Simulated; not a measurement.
# Nd4Ge2Zn10, r2SCAN: a self-consistent calculation at fixed positions

Program: an electronic-structure code (development build), plane waves with its own PAW datasets. The cell is a known structure type with other elements put in, then strained and with its atoms displaced. It was generated, and needn't be a real material.

## Input

Lengths are in Å, energies in eV and positions fractional. Keys for the starting density, mixing and convergence are left out.

```yaml
crystal:
  lattice:
    - [4.38951, 0.004638, 0.000224]
    - [2.18615, -8.1493, 0.004577]
    - [-0.000457, 0.004903, -8.933288]
  atoms:
    - { symbol: Nd, position: [0.794243, 0.389666, 0.748265] }
    - { symbol: Nd, position: [0.190267, 0.596811, 0.273021] }
    - { symbol: Nd, position: [0.012734, 0.013734, 0.972665] }
    - { symbol: Nd, position: [0.981772, 0.984206, 0.450733] }
    - { symbol: Ge, position: [0.502297, 0.100097, 0.769656] }
    - { symbol: Ge, position: [0.533684, 0.916698, 0.26074] }
    - { symbol: Zn, position: [0.188398, 0.637891, 0.906072] }
    - { symbol: Zn, position: [0.853871, 0.358046, 0.406919] }
    - { symbol: Zn, position: [0.83434, 0.352288, 0.114868] }
    - { symbol: Zn, position: [0.173431, 0.604926, 0.58764] }
    - { symbol: Zn, position: [0.352007, 0.28859, 0.006008] }
    - { symbol: Zn, position: [0.652719, 0.692993, 0.48395] }
    - { symbol: Zn, position: [0.628889, 0.690996, 0.029802] }
    - { symbol: Zn, position: [0.326345, 0.30584, 0.514517] }
    - { symbol: Zn, position: [0.562479, 0.818179, 0.720159] }
    - { symbol: Zn, position: [0.39648, 0.197936, 0.250791] }
kpoints:
  mp_grid: { grid: [4, 3, 2], shift: [0.5, 0.0, 0.0] }
magnetization:
  spin_polarized: false
scf:
  occupations: { method: gaussian, width: 0.0173 }
hamiltonian:
  pseudopotentials: { kind: paw }
  xc: r2scan
basis:
  ecutwfc: 500
```

## Result

- Free energy: -71236.6942 eV per cell, -4452.2934 eV per atom (its zero depends on the PAW datasets)
- Energy extrapolated to zero smearing: -71236.6847 eV per cell
- Valence electrons: 204
- k-points at the start of the run: 12
- Spin: not polarised

Electrons near each atom are the smooth valence density's integral over a sphere (radii in Å: Nd 1.40, Ge 1.40, Zn 1.40). The spheres may overlap, only waves up to 11 Å⁻¹ are summed, and the values aren't ionic charges.

| Atom | Electrons |
|---|---|
| Nd 1 | 11.49 |
| Nd 2 | 11.56 |
| Nd 3 | 11.53 |
| Nd 4 | 11.52 |
| Ge 5 | 13.11 |
| Ge 6 | 13.17 |
| Zn 7 | 11.29 |
| Zn 8 | 11.52 |
| Zn 9 | 11.43 |
| Zn 10 | 11.45 |
| Zn 11 | 11.54 |
| Zn 12 | 11.56 |
| Zn 13 | 11.28 |
| Zn 14 | 11.53 |
| Zn 15 | 11.30 |
| Zn 16 | 11.53 |

Long-wave Fourier components of the smooth valence density, as its integral over the cell times exp(-iG·r), in electrons:

| h k l | d, Å | Re | Im |
|---|---|---|---|
| 0 0 1 | 8.933 | -4.30 | -6.04 |
| 0 1 0 | 8.152 | -9.53 | -5.06 |
| 0 1 -1 | 6.025 | 12.0 | -4.53 |
| 0 1 1 | 6.018 | -2.47 | -5.15 |
| 0 0 2 | 4.467 | 8.58 | 7.51 |
| 1 0 0 | 4.241 | -19.1 | -1.98 |
| 1 1 0 | 4.236 | -21.9 | 0.76 |
| 0 2 0 | 4.076 | -17.4 | -1.26 |
| 0 1 -2 | 3.919 | -16.8 | -7.56 |
| 0 1 2 | 3.915 | -18.4 | 13.8 |
| 1 0 1 | 3.831 | -4.60 | -5.42 |
| 1 0 -1 | 3.831 | -2.26 | 1.79 |
| 1 1 -1 | 3.828 | 10.8 | -5.86 |
| 1 1 1 | 3.827 | 0.95 | 1.58 |

This state isn't known to be the ground state.
